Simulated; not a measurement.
# Mg2Cu4O6, PBE: a self-consistent calculation at fixed positions

Program: an electronic-structure code (development build), plane waves with its own PAW datasets. The cell is a slab in vacuum. It was generated, and needn't be a real material.

## Input

Lengths are in Å, energies in eV and positions fractional. Keys for the starting density, mixing and convergence are left out.

```yaml
crystal:
  lattice:
    - [3.951896, 0.0, 0.0]
    - [0.017921, -3.149857, 0.0]
    - [0.0, 0.0, 24.70158637]
  atoms:
    - { symbol: Mg, position: [0.269777, 0.293131, 0.59602001] }
    - { symbol: Mg, position: [0.775389, 0.580201, 0.40435457] }
    - { symbol: Cu, position: [0.679723, 0.843851, 0.53442987] }
    - { symbol: Cu, position: [0.684253, 0.782245, 0.65589255] }
    - { symbol: Cu, position: [0.296387, 0.156044, 0.47202741] }
    - { symbol: Cu, position: [0.263861, 0.238239, 0.34410746] }
    - { symbol: O, position: [0.761571, 0.438291, 0.59315236] }
    - { symbol: O, position: [0.218824, 0.503013, 0.40791085] }
    - { symbol: O, position: [0.280316, 0.891586, 0.53687996] }
    - { symbol: O, position: [0.27939, 0.83212, 0.64421051] }
    - { symbol: O, position: [0.801019, 0.143796, 0.45909006] }
    - { symbol: O, position: [0.725364, 0.159908, 0.34898835] }
kpoints:
  mp_grid: { grid: [5, 6, 1], shift: [0.0, 0.5, 0.0] }
magnetization:
  spin_polarized: false
scf:
  occupations: { method: fermi_dirac }
  lower_state_search: "off"
hamiltonian:
  pseudopotentials: { kind: paw }
  xc: pbe
efield:
  axis: 3
  dipole_correction: true
basis:
  ecutwfc: 420
```

## Result

- Free energy: -33746.6991 eV per cell, -2812.2249 eV per atom (its zero depends on the PAW datasets)
- Energy extrapolated to zero smearing: -33746.5703 eV per cell
- Valence electrons: 132
- k-points at the start of the run: 15
- Spin: not polarised

Electrons near each atom are the smooth valence density's integral over a sphere (radii in Å: Mg 1.40, Cu 1.40, O 0.95). The spheres may overlap, only waves up to 11 Å⁻¹ are summed, and the values aren't ionic charges.

| Atom | Electrons |
|---|---|
| Mg 1 | 10.27 |
| Mg 2 | 10.45 |
| Cu 3 | 19.85 |
| Cu 4 | 19.40 |
| Cu 5 | 19.33 |
| Cu 6 | 19.04 |
| O 7 | 5.71 |
| O 8 | 5.78 |
| O 9 | 5.95 |
| O 10 | 5.84 |
| O 11 | 5.69 |
| O 12 | 5.66 |

Long-wave Fourier components of the smooth valence density, as its integral over the cell times exp(-iG·r), in electrons:

| h k l | d, Å | Re | Im |
|---|---|---|---|
| 0 0 1 | 24.702 | -103 | 0.50 |
| 0 0 2 | 12.351 | 39.0 | -1.32 |
| 0 0 3 | 8.234 | 14.1 | 2.16 |
| 0 0 4 | 6.175 | -24.6 | -2.32 |
| 0 0 5 | 4.940 | -0.36 | 1.45 |
| 0 0 6 | 4.117 | 26.8 | -0.10 |
| 1 0 0 | 3.952 | -18.7 | -2.15 |
| 1 0 1 | 3.902 | -2.44 | -5.23 |
| 1 0 -1 | 3.902 | 31.6 | 9.10 |
| 1 0 2 | 3.764 | 13.7 | 8.43 |
| 1 0 -2 | 3.764 | -25.3 | -11.3 |
| 1 0 3 | 3.563 | -7.07 | -6.20 |
| 1 0 -3 | 3.563 | 7.09 | 8.40 |
| 0 0 7 | 3.529 | -27.0 | -0.65 |

This state isn't known to be the ground state.
